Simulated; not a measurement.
# O2Sm2TeN, r2SCAN with spin-orbit coupling: a self-consistent calculation at fixed positions

Program: an electronic-structure code (development build), plane waves with its own PAW datasets. The cell is a crystal's, with a point defect. It was generated, and needn't be a real material.

## Input

Lengths are in Å, energies in eV and positions fractional. Keys for the starting density, mixing and convergence are left out.

```yaml
crystal:
  lattice:
    - [0.005791, 4.111632, -0.006432]
    - [4.097793, 0.005791, -0.004474]
    - [2.058873, 2.06889, -6.492545]
  atoms:
    - { symbol: O, position: [0.215525, 0.750917, 0.476171] }
    - { symbol: O, position: [0.755554, 0.247907, 0.483972] }
    - { symbol: Sm, position: [0.347544, 0.320151, 0.316354], spin: 5, spin_axis: [0.28923, 0.29064, -0.91207] }
    - { symbol: Sm, position: [0.689929, 0.685871, 0.657516], spin: 5, spin_axis: [0.28923, 0.29064, -0.91207] }
    - { symbol: Te, position: [0.986427, 0.965215, 0.036928] }
    - { symbol: "N", position: [0.430471, 0.930505, 0.983305] }
kpoints:
  mp_grid: { grid: [5, 5, 3], shift: [0.0, 0.0, 0.0] }
magnetization:
  noncollinear: true
  spin_orbit: true
scf:
  occupations: { method: fermi_dirac }
hamiltonian:
  pseudopotentials: { kind: paw_fr }
  xc: r2scan
basis:
  ecutwfc: 500
```

## Result

- Free energy: -24992.7885 eV per cell, -4165.4648 eV per atom (its zero depends on the PAW datasets)
- Energy extrapolated to zero smearing: -24992.7268 eV per cell
- Valence electrons: 65
- k-points at the start of the run: 75
- Spin: spinor wavefunctions
- Total spin moment of the cell: about (2.8, 2.8, -8.8) μB

Electrons near each atom are the smooth valence density's integral over a sphere (radii in Å: O 0.95, Sm 1.40, Te 1.40, N 1.02). The spheres may overlap, only waves up to 11 Å⁻¹ are summed, and the values aren't ionic charges. The spin moments are the program's own, under a smooth weight round each atom that overlaps its neighbours', so an atom can show some of a neighbour's spin and they needn't add up to the total.

| Atom | Electrons | Spin moment (x, y, z), μB |
|---|---|---|
| O 1 | 5.76 | 0.03, 0.03, -0.10 |
| O 2 | 5.74 | 0.02, 0.02, -0.07 |
| Sm 3 | 13.75 | 1.43, 1.44, -4.52 |
| Sm 4 | 13.76 | 1.43, 1.44, -4.52 |
| Te 5 | 14.63 | -0.05, -0.06, 0.17 |
| N 6 | 5.00 | -0.11, -0.11, 0.34 |

Long-wave Fourier components of the smooth valence density, as its integral over the cell times exp(-iG·r), in electrons:

| h k l | d, Å | Re | Im |
|---|---|---|---|
| 0 0 1 | 6.487 | -6.15 | -5.25 |
| 1 0 1 | 3.923 | -5.46 | -3.64 |
| 1 0 0 | 3.916 | -1.20 | 0.72 |
| 0 1 1 | 3.910 | 2.05 | 1.21 |
| 0 1 0 | 3.905 | 6.09 | 4.35 |
| 0 0 2 | 3.244 | 11.8 | -2.95 |
| 1 0 2 | 2.985 | 24.7 | -4.18 |
| 0 1 2 | 2.978 | 28.3 | 2.25 |
| 1 0 -1 | 2.975 | 21.6 | -1.48 |
| 0 1 -1 | 2.971 | 28.3 | 3.41 |
| 1 1 1 | 2.906 | 15.1 | -5.06 |
| 1 -1 0 | 2.898 | 13.4 | -3.52 |
| 1 1 2 | 2.656 | 9.44 | -1.42 |
| 1 1 0 | 2.649 | 5.05 | 2.14 |

This state isn't known to be the ground state. An open f shell has many self-consistent states, and a run often ends in a higher one.
